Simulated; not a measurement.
# K4Be2, r2SCAN: a self-consistent calculation at fixed positions

Program: an electronic-structure code (development build), plane waves with its own PAW datasets. The cell is a known structure type with other elements put in, at an estimated volume. It was generated, and needn't be a real material.

## Input

Lengths are in Å, energies in eV and positions fractional. Keys for the starting density, mixing and convergence are left out.

```yaml
crystal:
  lattice:
    - [0.0, 0.0, 5.684446]
    - [5.675027, 0.0, 0.0]
    - [2.837514, 5.329345, -2.842223]
  atoms:
    - { symbol: K, position: [0.11811, 0.1032, 0.23622] }
    - { symbol: K, position: [0.88189, 0.8968, 0.76378] }
    - { symbol: K, position: [0.38189, 0.33942, 0.76378] }
    - { symbol: K, position: [0.61811, 0.66058, 0.23622] }
    - { symbol: Be, position: [0.25, 0.0, 0.0] }
    - { symbol: Be, position: [0.75, 0.0, 0.0] }
kpoints:
  mp_grid: { grid: [4, 4, 4], shift: [0.0, 0.0, 0.0] }
magnetization:
  spin_polarized: false
scf:
  occupations: { method: methfessel_paxton, width: 0.0218 }
  lower_state_search: "off"
hamiltonian:
  pseudopotentials: { kind: paw }
  xc: r2scan
basis:
  ecutwfc: 500
```

## Result

- Free energy: -6342.5240 eV per cell, -1057.0873 eV per atom (its zero depends on the PAW datasets)
- Energy extrapolated to zero smearing: -6342.5240 eV per cell
- Valence electrons: 40
- k-points at the start of the run: 18
- Spin: not polarised

Electrons near each atom are the smooth valence density's integral over a sphere (radii in Å: K 1.40, Be 1.31). The spheres may overlap, only waves up to 11 Å⁻¹ are summed, and the values aren't ionic charges.

| Atom | Electrons |
|---|---|
| K 1 | 8.08 |
| K 2 | 8.08 |
| K 3 | 8.08 |
| K 4 | 8.08 |
| Be 5 | 1.89 |
| Be 6 | 1.89 |

Long-wave Fourier components of the smooth valence density, as its integral over the cell times exp(-iG·r), in electrons:

| h k l | d, Å | Re | Im |
|---|---|---|---|
| 0 0 1 | 5.329 | 5.53 | 0.00 |
| 0 1 1 | 5.009 | 6.62 | 0.00 |
| 0 1 0 | 5.009 | 6.62 | 0.00 |
| 1 1 1 | 3.207 | -20.6 | 0.00 |
| 1 1 -1 | 3.207 | 20.6 | 0.00 |
| 1 -1 0 | 3.207 | 20.6 | 0.00 |
| 1 -1 -2 | 3.207 | -20.6 | 0.00 |
| 0 1 2 | 3.011 | -1.04 | 0.00 |
| 0 1 -1 | 3.011 | -1.04 | 0.00 |
| 2 0 -1 | 2.842 | 18.4 | 0.00 |
| 0 2 1 | 2.837 | -17.3 | 0.00 |
| 0 0 2 | 2.665 | -17.2 | 0.00 |
| 2 0 0 | 2.508 | 0.86 | 0.00 |
| 2 0 -2 | 2.508 | 0.86 | 0.00 |

This state isn't known to be the ground state.
